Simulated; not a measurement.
# Ba2In4Ir2, r2SCAN with spin-orbit coupling: a self-consistent calculation at fixed positions

Program: an electronic-structure code (development build), plane waves with its own PAW datasets. The cell is strained, with displaced atoms. It was generated, and needn't be a real material.

## Input

Lengths are in Å, energies in eV and positions fractional. Keys for the starting density, mixing and convergence are left out.

```yaml
crystal:
  lattice:
    - [4.513419, -0.046891, 0.025365]
    - [2.3176, -5.905973, 0.005442]
    - [-0.046119, -0.010139, -8.125062]
  atoms:
    - { symbol: Ba, position: [0.116783, 0.868431, 0.744008] }
    - { symbol: Ba, position: [0.986232, 0.094388, 0.227541] }
    - { symbol: In, position: [0.296785, 0.352148, 0.946992] }
    - { symbol: In, position: [0.614193, 0.647206, 0.435801] }
    - { symbol: In, position: [0.708367, 0.662014, 0.050984] }
    - { symbol: In, position: [0.325305, 0.346697, 0.578961] }
    - { symbol: Ir, position: [0.733064, 0.458993, 0.751152], spin: 1, spin_axis: [-0.00568, -0.00125, -0.99998] }
    - { symbol: Ir, position: [0.233025, 0.546275, 0.245375], spin: 1, spin_axis: [-0.00568, -0.00125, -0.99998] }
kpoints:
  mp_grid: { grid: [4, 3, 3], shift: [0.5, 0.5, 0.0] }
magnetization:
  noncollinear: true
  spin_orbit: true
scf:
  occupations: { method: fermi_dirac, width: 0.0552 }
hamiltonian:
  pseudopotentials: { kind: paw_fr }
  xc: r2scan
basis:
  ecutwfc: 500
```

## Result

- Free energy: -58161.6104 eV per cell, -7270.2013 eV per atom (its zero depends on the PAW datasets)
- Energy extrapolated to zero smearing: -58161.5846 eV per cell
- Valence electrons: 106
- k-points at the start of the run: 36
- Spin: spinor wavefunctions, with every site's spin moment under 0.01 μB

Electrons near each atom are the smooth valence density's integral over a sphere (radii in Å: Ba 1.40, In 1.40, Ir 1.40). The spheres may overlap, only waves up to 11 Å⁻¹ are summed, and the values aren't ionic charges.

| Atom | Electrons |
|---|---|
| Ba 1 | 7.42 |
| Ba 2 | 7.38 |
| In 3 | 11.61 |
| In 4 | 11.60 |
| In 5 | 11.59 |
| In 6 | 11.57 |
| Ir 7 | 16.03 |
| Ir 8 | 16.00 |

Long-wave Fourier components of the smooth valence density, as its integral over the cell times exp(-iG·r), in electrons:

| h k l | d, Å | Re | Im |
|---|---|---|---|
| 0 0 1 | 8.125 | 2.58 | 1.22 |
| 0 1 0 | 5.882 | -43.0 | 2.08 |
| 0 1 1 | 4.770 | 12.1 | -1.88 |
| 0 1 -1 | 4.758 | -12.0 | 1.49 |
| 1 1 0 | 4.243 | -0.29 | -1.91 |
| 1 0 0 | 4.184 | -7.49 | -5.33 |
| 0 0 2 | 4.062 | -9.16 | -3.35 |
| 1 1 -1 | 3.776 | -14.9 | 0.67 |
| 1 1 1 | 3.746 | 2.68 | 3.00 |
| 1 0 -1 | 3.737 | 14.4 | 4.79 |
| 1 0 1 | 3.703 | -3.10 | -1.52 |
| 0 1 2 | 3.347 | -0.39 | -0.67 |
| 0 1 -2 | 3.338 | 4.27 | 0.89 |
| 1 2 0 | 2.991 | 21.9 | 0.57 |

This state isn't known to be the ground state.
